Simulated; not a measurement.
# CdNi3N, r2SCAN: a self-consistent calculation at fixed positions

Program: an electronic-structure code (development build), plane waves with its own PAW datasets. The cell is strained, with displaced atoms. It was generated, and needn't be a real material.

## Input

Lengths are in Å, energies in eV and positions fractional. Keys for the starting density, mixing and convergence are left out.

```yaml
crystal:
  lattice:
    - [3.838163, -0.033713, 0.082676]
    - [-0.033713, 3.811179, 0.081801]
    - [0.082676, 0.081801, 3.778968]
  atoms:
    - { symbol: Cd, position: [0.949396, 0.015269, 0.005302] }
    - { symbol: Ni, position: [0.96836, 0.503466, 0.506652] }
    - { symbol: Ni, position: [0.504461, 0.960877, 0.497632] }
    - { symbol: Ni, position: [0.483204, 0.532047, 0.92933] }
    - { symbol: "N", position: [0.538089, 0.46013, 0.505162] }
kpoints:
  mp_grid: { grid: [5, 5, 5], shift: [0.5, 0.0, 0.0] }
magnetization:
  spin_polarized: false
scf:
  occupations: { method: fermi_dirac }
  lower_state_search: "off"
hamiltonian:
  pseudopotentials: { kind: paw }
  xc: r2scan
basis:
  ecutwfc: 500
```

## Result

- Free energy: -26187.8518 eV per cell, -5237.5704 eV per atom (its zero depends on the PAW datasets)
- Energy extrapolated to zero smearing: -26187.8066 eV per cell
- Valence electrons: 79
- k-points at the start of the run: 63
- Spin: not polarised

Electrons near each atom are the smooth valence density's integral over a sphere (radii in Å: Cd 1.40, Ni 1.38, N 1.02). The spheres may overlap, only waves up to 11 Å⁻¹ are summed, and the values aren't ionic charges.

| Atom | Electrons |
|---|---|
| Cd 1 | 19.05 |
| Ni 2 | 18.56 |
| Ni 3 | 18.32 |
| Ni 4 | 18.64 |
| N 5 | 5.43 |

Long-wave Fourier components of the smooth valence density, as the integral over the cell of the density times exp(-iG·r), in electrons:

| h k l | d, Å | Re | Im |
|---|---|---|---|
| 1 0 0 | 3.835 | -4.29 | 7.59 |
| 0 1 0 | 3.808 | -3.49 | 4.58 |
| 0 0 1 | 3.774 | -4.88 | 6.49 |
| 1 0 1 | 2.751 | 4.12 | -6.38 |
| 0 1 1 | 2.741 | 3.21 | -8.30 |
| 1 -1 0 | 2.728 | 1.35 | 8.17 |
| 1 1 0 | 2.677 | 2.60 | -3.54 |
| 1 0 -1 | 2.632 | 2.67 | 4.23 |
| 0 1 -1 | 2.624 | 5.14 | 5.12 |
| 1 1 1 | 2.249 | 41.3 | 10.2 |
| 1 -1 -1 | 2.211 | 40.2 | 3.72 |
| 1 -1 1 | 2.211 | 37.9 | 12.0 |
| 1 1 -1 | 2.123 | 38.2 | 1.34 |
| 2 0 0 | 1.917 | 38.1 | 9.84 |

This state isn't known to be the ground state. Spin polarisation was switched off, and a magnetic state may lie much lower.
